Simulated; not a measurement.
# EuB2Al2, RPBE: a self-consistent calculation at fixed positions

Program: an electronic-structure code (development build), plane waves with its own PAW datasets. The cell is a known structure type with other elements put in, then strained and with its atoms displaced. It was generated, and needn't be a real material.

## Input

Lengths are in Å, energies in eV and positions fractional. Keys for the starting density, mixing and convergence are left out.

```yaml
crystal:
  lattice:
    - [1.909079, 3.267354, 0.022041]
    - [-1.889381, 3.255982, 0.010821]
    - [0.01948, 0.032941, 6.545152]
  atoms:
    - { symbol: Eu, position: [0.015961, 0.005045, 0.007957] }
    - { symbol: B, position: [0.356274, 0.295429, 0.262692] }
    - { symbol: B, position: [0.679904, 0.644034, 0.738676] }
    - { symbol: Al, position: [0.32492, 0.356535, 0.61898] }
    - { symbol: Al, position: [0.677883, 0.687731, 0.367329] }
kpoints:
  mp_grid: { grid: [6, 6, 3], shift: [0.0, 0.0, 0.5] }
magnetization:
  spin_polarized: false
scf:
  occupations: { method: fermi_dirac, width: 0.0122 }
  lower_state_search: "off"
hamiltonian:
  pseudopotentials: { kind: paw }
  xc: rpbe
basis:
  ecutwfc: 420
```

## Result

- Free energy: -10165.7362 eV per cell, -2033.1472 eV per atom (its zero depends on the PAW datasets)
- Energy extrapolated to zero smearing: -10165.7339 eV per cell
- Valence electrons: 29
- k-points at the start of the run: 56
- Spin: not polarised

Electrons near each atom are the smooth valence density's integral over a sphere (radii in Å: Eu 1.40, B 1.15, Al 1.40). The spheres may overlap, only waves up to 11 Å⁻¹ are summed, and the values aren't ionic charges.

| Atom | Electrons |
|---|---|
| Eu 1 | 14.76 |
| B 2 | 2.75 |
| B 3 | 2.65 |
| Al 4 | 2.26 |
| Al 5 | 2.32 |

Long-wave Fourier components of the smooth valence density, as its integral over the cell times exp(-iG·r), in electrons:

| h k l | d, Å | Re | Im |
|---|---|---|---|
| 0 0 1 | 6.545 | 11.3 | -0.87 |
| 1 0 0 | 3.291 | 7.94 | -0.84 |
| 0 1 0 | 3.274 | 8.15 | -0.55 |
| 0 0 2 | 3.272 | 7.00 | -1.01 |
| 1 1 0 | 3.261 | 7.77 | -1.38 |
| 1 0 1 | 2.952 | 7.95 | -1.09 |
| 1 1 1 | 2.931 | 11.5 | -1.45 |
| 1 0 -1 | 2.928 | 11.5 | -0.75 |
| 0 1 -1 | 2.928 | 11.6 | 0.75 |
| 0 1 1 | 2.928 | 7.86 | -1.30 |
| 1 1 -1 | 2.908 | 7.87 | -1.14 |
| 1 0 2 | 2.332 | 8.11 | -1.58 |
| 1 1 2 | 2.322 | 7.77 | -1.67 |
| 0 1 -2 | 2.314 | 7.77 | 0.59 |

This state isn't known to be the ground state.
